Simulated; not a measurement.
# N6KTl2Mo, a composed functional: a self-consistent calculation at fixed positions

Program: an electronic-structure code (development build), plane waves with its own PAW datasets. The cell is a known structure type with other elements put in, at an estimated volume. It was generated, and needn't be a real material.

## Input

Lengths are in Å, energies in eV and positions fractional. Keys for the starting density, mixing and convergence are left out.

```yaml
crystal:
  lattice:
    - [0.0, 4.41394629, 4.41394629]
    - [4.41394629, 0.0, 4.41394629]
    - [4.41394629, 4.41394629, 0.0]
  atoms:
    - { symbol: "N", position: [0.773, 0.227, 0.227] }
    - { symbol: "N", position: [0.227, 0.773, 0.227] }
    - { symbol: "N", position: [0.227, 0.773, 0.773] }
    - { symbol: "N", position: [0.773, 0.227, 0.773] }
    - { symbol: "N", position: [0.227, 0.227, 0.773] }
    - { symbol: "N", position: [0.773, 0.773, 0.227] }
    - { symbol: K, position: [0.5, 0.5, 0.5] }
    - { symbol: Tl, position: [0.25, 0.25, 0.25] }
    - { symbol: Tl, position: [0.75, 0.75, 0.75] }
    - { symbol: Mo, position: [0.0, 0.0, 0.0] }
kpoints:
  mp_grid: { grid: [4, 4, 4], shift: [0.0, 0.0, 0.0] }
magnetization:
  spin_polarized: false
scf:
  occupations: { method: fermi_dirac }
  lower_state_search: "off"
hamiltonian:
  pseudopotentials: { kind: paw }
  xc: { exchange: r2scan, correlation: pbe }
basis:
  ecutwfc: 500
```

## Result

- Free energy: -31714.2957 eV per cell, -3171.4296 eV per atom (its zero depends on the PAW datasets)
- Energy extrapolated to zero smearing: -31714.0947 eV per cell
- Valence electrons: 79
- k-points at the start of the run: 8
- Spin: not polarised

Electrons near each atom are the smooth valence density's integral over a sphere (radii in Å: N 1.02, K 1.40, Tl 1.40, Mo 1.40). The spheres may overlap, only waves up to 11 Å⁻¹ are summed, and the values aren't ionic charges.

| Atom | Electrons |
|---|---|
| N 1 | 4.50 |
| N 2 | 4.50 |
| N 3 | 4.50 |
| N 4 | 4.50 |
| N 5 | 4.50 |
| N 6 | 4.50 |
| K 7 | 8.17 |
| Tl 8 | 11.03 |
| Tl 9 | 11.03 |
| Mo 10 | 13.36 |

Long-wave Fourier components of the smooth valence density, as its integral over the cell times exp(-iG·r), in electrons:

| h k l | d, Å | Re | Im |
|---|---|---|---|
| 0 0 1 | 5.097 | 7.52 | 0.00 |
| 0 1 0 | 5.097 | 7.52 | 0.00 |
| 1 0 0 | 5.097 | 7.52 | 0.00 |
| 1 1 1 | 5.097 | 7.52 | 0.00 |
| 0 1 1 | 4.414 | 6.91 | 0.00 |
| 1 0 1 | 4.414 | 6.91 | 0.00 |
| 1 1 0 | 4.414 | 6.91 | 0.00 |
| 0 1 -1 | 3.121 | 21.2 | 0.00 |
| 1 0 -1 | 3.121 | 21.2 | 0.00 |
| 1 1 2 | 3.121 | 21.2 | 0.00 |
| 1 -1 0 | 3.121 | 21.2 | 0.00 |
| 1 2 1 | 3.121 | 21.2 | 0.00 |
| 2 1 1 | 3.121 | 21.2 | 0.00 |
| 0 1 2 | 2.662 | 1.29 | 0.00 |

This state isn't known to be the ground state.
